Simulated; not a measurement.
# CH4, PBE: a self-consistent calculation at fixed positions

Program: an electronic-structure code (development build), plane waves with its own PAW datasets. The system is an isolated atom, molecule or cluster in a periodic box.

## Input

Lengths are in Å, energies in eV and positions fractional. Keys for the starting density, mixing and convergence are left out.

```yaml
crystal:
  lattice:
    - [12.607238, 0.0, 0.0]
    - [0.0, 12.851661, 0.0]
    - [0.0, 0.0, 12.857435]
  atoms:
    - { symbol: C, position: [0.500011277, 0.503098778, 0.490779505] }
    - { symbol: H, position: [0.461350332, 0.489567213, 0.565782219] }
    - { symbol: H, position: [0.54122513, 0.434412848, 0.470043251] }
    - { symbol: H, position: [0.557164946, 0.565587152, 0.498488449] }
    - { symbol: H, position: [0.442835054, 0.519334582, 0.434217781] }
kpoints:
  mp_grid: { grid: [1, 1, 1], shift: [0.0, 0.0, 0.0] }
magnetization:
  spin_polarized: false
scf:
  occupations: { method: fermi_dirac, width: 0.0402 }
  lower_state_search: "off"
hamiltonian:
  pseudopotentials: { kind: paw }
  xc: pbe
basis:
  ecutwfc: 420
```

## Result

- Free energy: -315.6330 eV per cell, -63.1266 eV per atom (its zero depends on the PAW datasets)
- Energy extrapolated to zero smearing: -315.6330 eV per cell
- Valence electrons: 8
- k-points at the start of the run: 1
- Spin: not polarised

Electrons near each atom are the smooth valence density's integral over a sphere (radii in Å: C 1.06, H 0.66). The spheres may overlap, only waves up to 11 Å⁻¹ are summed, and the values aren't ionic charges.

| Atom | Electrons |
|---|---|
| C 1 | 4.69 |
| H 2 | 0.87 |
| H 3 | 0.91 |
| H 4 | 0.88 |
| H 5 | 0.93 |

Long-wave Fourier components of the smooth valence density, as its integral over the cell times exp(-iG·r), in electrons:

| h k l | d, Å | Re | Im |
|---|---|---|---|
| 0 0 1 | 12.857 | -7.61 | -0.41 |
| 0 1 0 | 12.852 | -7.62 | 0.13 |
| 1 0 0 | 12.607 | -7.60 | 0.02 |
| 0 1 1 | 9.089 | 7.26 | 0.26 |
| 0 1 -1 | 9.089 | 7.24 | -0.52 |
| 1 0 1 | 9.002 | 7.24 | 0.34 |
| 1 0 -1 | 9.002 | 7.23 | -0.44 |
| 1 1 0 | 9.000 | 7.24 | -0.09 |
| 1 -1 0 | 9.000 | 7.26 | 0.14 |
| 1 1 1 | 7.373 | -6.90 | -0.27 |
| 1 1 -1 | 7.373 | -6.88 | 0.52 |
| 1 -1 1 | 7.373 | -6.91 | -0.43 |
| 1 -1 -1 | 7.373 | -6.91 | 0.23 |
| 0 0 2 | 6.429 | 6.55 | 0.76 |

This state isn't known to be the ground state.
